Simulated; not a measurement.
# CdMgC2O5, a composed functional: a self-consistent calculation at fixed positions

Program: an electronic-structure code (development build), plane waves with its own PAW datasets. The cell is a crystal's, with a point defect. It was generated, and needn't be a real material.

## Input

Lengths are in Å, energies in eV and positions fractional. Keys for the starting density, mixing and convergence are left out.

```yaml
crystal:
  lattice:
    - [2.412569, 4.198373, 0.092483]
    - [-2.35676, 4.166152, 0.094397]
    - [-0.020692, -2.670417, 5.236898]
  atoms:
    - { symbol: Cd, position: [0.990259, 0.004295, 0.996641] }
    - { symbol: Mg, position: [0.498748, 0.48645, 0.488466] }
    - { symbol: C, position: [0.244028, 0.244926, 0.738467] }
    - { symbol: C, position: [0.76189, 0.757293, 0.268354] }
    - { symbol: O, position: [0.760675, 0.766964, 0.846721] }
    - { symbol: O, position: [0.782535, 0.309212, 0.837429] }
    - { symbol: O, position: [0.227682, 0.243861, 0.160816] }
    - { symbol: O, position: [0.693129, 0.232352, 0.168633] }
    - { symbol: O, position: [0.239705, 0.691593, 0.167123] }
kpoints:
  mp_grid: { grid: [5, 5, 4], shift: [0.5, 0.0, 0.5] }
magnetization:
  spin_polarized: false
scf:
  occupations: { method: methfessel_paxton, width: 0.1055 }
  lower_state_search: "off"
hamiltonian:
  pseudopotentials: { kind: paw }
  xc: { exchange: { pbe: 0.82, rpw86: 0.18 }, correlation: pbesol }
basis:
  ecutwfc: 420
```

## Result

- Free energy: -13521.3348 eV per cell, -1502.3705 eV per atom (its zero depends on the PAW datasets)
- Energy extrapolated to zero smearing: -13521.3350 eV per cell
- Valence electrons: 68
- k-points at the start of the run: 50
- Spin: not polarised

Electrons near each atom are the smooth valence density's integral over a sphere (radii in Å: Cd 1.40, Mg 1.40, C 1.06, O 0.95). The spheres may overlap, only waves up to 11 Å⁻¹ are summed, and the values aren't ionic charges.

| Atom | Electrons |
|---|---|
| Cd 1 | 21.88 |
| Mg 2 | 9.05 |
| C 3 | 2.85 |
| C 4 | 2.84 |
| O 5 | 5.61 |
| O 6 | 5.74 |
| O 7 | 5.59 |
| O 8 | 5.69 |
| O 9 | 5.66 |

Long-wave Fourier components of the smooth valence density, as its integral over the cell times exp(-iG·r), in electrons:

| h k l | d, Å | Re | Im |
|---|---|---|---|
| 0 0 1 | 5.295 | 22.3 | -5.28 |
| 1 0 0 | 4.051 | 8.55 | 5.67 |
| 0 1 0 | 4.009 | 5.51 | -6.22 |
| 1 1 -1 | 3.998 | 4.16 | 5.04 |
| 1 1 0 | 3.768 | 20.8 | 2.91 |
| 1 0 -1 | 3.658 | 30.2 | 0.81 |
| 0 1 -1 | 3.622 | 20.6 | -2.74 |
| 1 0 1 | 2.905 | 12.9 | 5.20 |
| 0 1 1 | 2.892 | 18.7 | -1.22 |
| 1 1 -2 | 2.817 | 17.1 | 2.28 |
| 0 0 2 | 2.648 | 6.03 | -1.44 |
| 1 1 1 | 2.585 | 10.6 | -3.20 |
| 1 0 -2 | 2.501 | 16.0 | -1.61 |
| 0 1 -2 | 2.488 | 10.4 | 2.00 |

This state isn't known to be the ground state.
